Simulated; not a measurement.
# Ba2Si2Zn2, PBE: a self-consistent calculation at fixed positions

Program: an electronic-structure code (development build), plane waves with its own PAW datasets. The cell is strained, with displaced atoms. It was generated, and needn't be a real material.

## Input

Lengths are in Å, energies in eV and positions fractional. Keys for the starting density, mixing and convergence are left out.

```yaml
crystal:
  lattice:
    - [2.166563, 3.779583, 0.033879]
    - [-2.114599, 3.749582, -0.032525]
    - [0.146567, 0.001724, 10.28838]
  atoms:
    - { symbol: Ba, position: [0.993164, 0.985875, 0.007213] }
    - { symbol: Ba, position: [0.02165, 0.970529, 0.501411] }
    - { symbol: Si, position: [0.332667, 0.344566, 0.249018] }
    - { symbol: Si, position: [0.6638, 0.686139, 0.754139] }
    - { symbol: Zn, position: [0.355413, 0.3407, 0.748381] }
    - { symbol: Zn, position: [0.674899, 0.658062, 0.250354] }
kpoints:
  mp_grid: { grid: [5, 5, 2], shift: [0.5, 0.5, 0.5] }
magnetization:
  spin_polarized: false
scf:
  occupations: { method: fermi_dirac }
  lower_state_search: "off"
hamiltonian:
  pseudopotentials: { kind: paw }
  xc: pbe
basis:
  ecutwfc: 420
```

## Result

- Free energy: -19811.0558 eV per cell, -3301.8426 eV per atom (its zero depends on the PAW datasets)
- Energy extrapolated to zero smearing: -19811.0245 eV per cell
- Valence electrons: 52
- k-points at the start of the run: 25
- Spin: not polarised

Electrons near each atom are the smooth valence density's integral over a sphere (radii in Å: Ba 1.40, Si 1.40, Zn 1.40). The spheres may overlap, only waves up to 11 Å⁻¹ are summed, and the values aren't ionic charges.

| Atom | Electrons |
|---|---|
| Ba 1 | 7.36 |
| Ba 2 | 7.36 |
| Si 3 | 3.24 |
| Si 4 | 3.22 |
| Zn 5 | 11.34 |
| Zn 6 | 11.34 |

Long-wave Fourier components of the smooth valence density, as the integral over the cell of the density times exp(-iG·r), in electrons:

| h k l | d, Å | Re | Im |
|---|---|---|---|
| 0 0 1 | 10.285 | -0.03 | -0.32 |
| 0 0 2 | 5.142 | -13.3 | -0.78 |
| 1 1 0 | 3.764 | -0.07 | 1.76 |
| 1 0 0 | 3.743 | -2.36 | 0.48 |
| 0 1 0 | 3.698 | -2.48 | 1.43 |
| 1 0 1 | 3.547 | 12.6 | -0.79 |
| 1 1 1 | 3.535 | -13.7 | 1.39 |
| 1 1 -1 | 3.535 | 13.7 | -0.85 |
| 0 1 -1 | 3.509 | -12.4 | -0.52 |
| 1 0 -1 | 3.488 | -12.4 | 2.52 |
| 0 1 1 | 3.452 | 12.5 | -0.13 |
| 0 0 3 | 3.428 | 0.16 | -0.45 |
| 1 0 2 | 3.064 | 17.1 | -1.49 |
| 0 1 -2 | 3.040 | 17.4 | 1.19 |

This state isn't known to be the ground state.
